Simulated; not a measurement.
# K2As2Sn2, PBEsol: a self-consistent calculation at fixed positions

Program: an electronic-structure code (development build), plane waves with its own PAW datasets. The cell is a known structure type with other elements put in, at an estimated volume, with no exact symmetry. It was generated, and needn't be a real material.

## Input

Lengths are in Å, energies in eV and positions fractional. Keys for the starting density, mixing and convergence are left out.

```yaml
crystal:
  lattice:
    - [4.11780845, -0.07994318, -0.05511359]
    - [-2.12813786, 3.65533878, 0.05473098]
    - [-0.17253241, 0.09822946, 13.47397647]
  atoms:
    - { symbol: K, position: [0.386208, 0.593792, 0.99292] }
    - { symbol: K, position: [0.643418, 0.326215, 0.494782] }
    - { symbol: As, position: [0.319081, 0.653634, 0.689324] }
    - { symbol: As, position: [0.672882, 0.284519, 0.17093] }
    - { symbol: Sn, position: [0.997314, 0.991128, 0.294912] }
    - { symbol: Sn, position: [0.9623, 0.934013, 0.791284] }
kpoints:
  mp_grid: { grid: [5, 5, 2], shift: [0.5, 0.0, 0.5] }
magnetization:
  spin_polarized: false
scf:
  occupations: { method: fermi_dirac }
  lower_state_search: "off"
hamiltonian:
  pseudopotentials: { kind: paw }
  xc: pbesol
basis:
  ecutwfc: 420
```

## Result

- Free energy: -24559.2440 eV per cell, -4093.2073 eV per atom (its zero depends on the PAW datasets)
- Energy extrapolated to zero smearing: -24559.2395 eV per cell
- Valence electrons: 76
- k-points at the start of the run: 25
- Spin: not polarised

Electrons near each atom are the smooth valence density's integral over a sphere (radii in Å: K 1.40, As 1.40, Sn 1.40). The spheres may overlap, only waves up to 11 Å⁻¹ are summed, and the values aren't ionic charges.

| Atom | Electrons |
|---|---|
| K 1 | 7.84 |
| K 2 | 7.82 |
| As 3 | 13.98 |
| As 4 | 13.85 |
| Sn 5 | 12.11 |
| Sn 6 | 12.21 |

Long-wave Fourier components of the smooth valence density, as the integral over the cell of the density times exp(-iG·r), in electrons:

| h k l | d, Å | Re | Im |
|---|---|---|---|
| 0 0 1 | 13.469 | 1.25 | 0.90 |
| 0 0 2 | 6.735 | -23.3 | -7.17 |
| 0 0 3 | 4.490 | -0.61 | -4.36 |
| 1 -1 0 | 3.636 | 3.57 | 0.71 |
| 0 1 0 | 3.613 | 1.67 | 0.70 |
| 1 -1 -1 | 3.537 | 16.2 | 1.13 |
| 1 0 0 | 3.518 | 0.54 | 2.74 |
| 0 1 1 | 3.502 | -22.6 | -4.02 |
| 1 -1 1 | 3.484 | -12.6 | 5.70 |
| 0 1 -1 | 3.478 | 19.9 | 5.04 |
| 1 0 -1 | 3.417 | -17.8 | 0.76 |
| 1 0 1 | 3.391 | 14.3 | 0.68 |
| 0 0 4 | 3.367 | 15.1 | 6.63 |
| 1 -1 -2 | 3.240 | -8.60 | -20.4 |

This state isn't known to be the ground state.
